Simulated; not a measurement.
# Au2TmIn, PBE with spin-orbit coupling: a self-consistent calculation at fixed positions

Program: an electronic-structure code (development build), plane waves with its own PAW datasets. The cell is strained, with displaced atoms. It was generated, and needn't be a real material.

## Input

Lengths are in Å, energies in eV and positions fractional. Keys for the starting density, mixing and convergence are left out.

```yaml
crystal:
  lattice:
    - [0.001743, 3.40875, 3.409628]
    - [3.389658, 0.00368, 3.407692]
    - [3.384763, 3.401919, 0.008575]
  atoms:
    - { symbol: Au, position: [0.245248, 0.238423, 0.323329] }
    - { symbol: Au, position: [0.769632, 0.820145, 0.711668] }
    - { symbol: Tm, position: [0.536439, 0.535731, 0.438955], spin: 2, spin_axis: [0.70532, 0.70889, 0.00179] }
    - { symbol: In, position: [0.034842, 0.995709, 0.989284] }
kpoints:
  mp_grid: { grid: [5, 5, 5], shift: [0.0, 0.5, 0.0] }
magnetization:
  noncollinear: true
  spin_orbit: true
scf:
  occupations: { method: fermi_dirac }
hamiltonian:
  pseudopotentials: { kind: paw_fr }
  xc: pbe
basis:
  ecutwfc: 420
```

## Result

- Free energy: -44902.2009 eV per cell, -11225.5502 eV per atom (its zero depends on the PAW datasets)
- Energy extrapolated to zero smearing: -44902.0853 eV per cell
- Valence electrons: 74
- k-points at the start of the run: 125
- Spin: spinor wavefunctions
- Total spin moment of the cell: about (0.8, 0.8, 0.0) μB

Electrons near each atom are the smooth valence density's integral over a sphere (radii in Å: Au 1.40, Tm 1.40, In 1.40). The spheres may overlap, only waves up to 11 Å⁻¹ are summed, and the values aren't ionic charges. The spin moments are the program's own, under a smooth weight round each atom that overlaps its neighbours', so an atom can show some of a neighbour's spin and they needn't add up to the total.

| Atom | Electrons | Spin moment (x, y, z), μB |
|---|---|---|
| Au 1 | 17.99 | 0.00, 0.00, 0.00 |
| Au 2 | 17.97 | 0.00, 0.00, 0.00 |
| Tm 3 | 21.04 | 0.73, 0.74, 0.01 |
| In 4 | 11.59 | 0.00, 0.00, 0.00 |

Long-wave Fourier components of the smooth valence density, as the integral over the cell of the density times exp(-iG·r), in electrons:

| h k l | d, Å | Re | Im |
|---|---|---|---|
| 1 1 1 | 3.929 | -8.32 | -0.07 |
| 1 0 0 | 3.926 | -6.33 | 1.99 |
| 0 1 0 | 3.924 | -1.23 | 2.94 |
| 0 0 1 | 3.916 | -17.1 | -5.05 |
| 1 1 0 | 3.404 | -0.51 | -3.38 |
| 1 0 1 | 3.404 | 0.26 | 5.25 |
| 0 1 1 | 3.386 | 0.28 | 10.9 |
| 2 1 1 | 2.411 | 35.7 | -13.0 |
| 0 1 -1 | 2.403 | 32.2 | -9.09 |
| 1 2 1 | 2.403 | 34.4 | -13.5 |
| 1 -1 0 | 2.402 | 37.3 | 0.96 |
| 1 1 2 | 2.399 | 34.3 | -3.65 |
| 1 0 -1 | 2.398 | 33.5 | -8.40 |
| 2 2 1 | 2.054 | -1.72 | 1.93 |

This state isn't known to be the ground state. An open f shell has many self-consistent states, and a run often ends in a higher one.
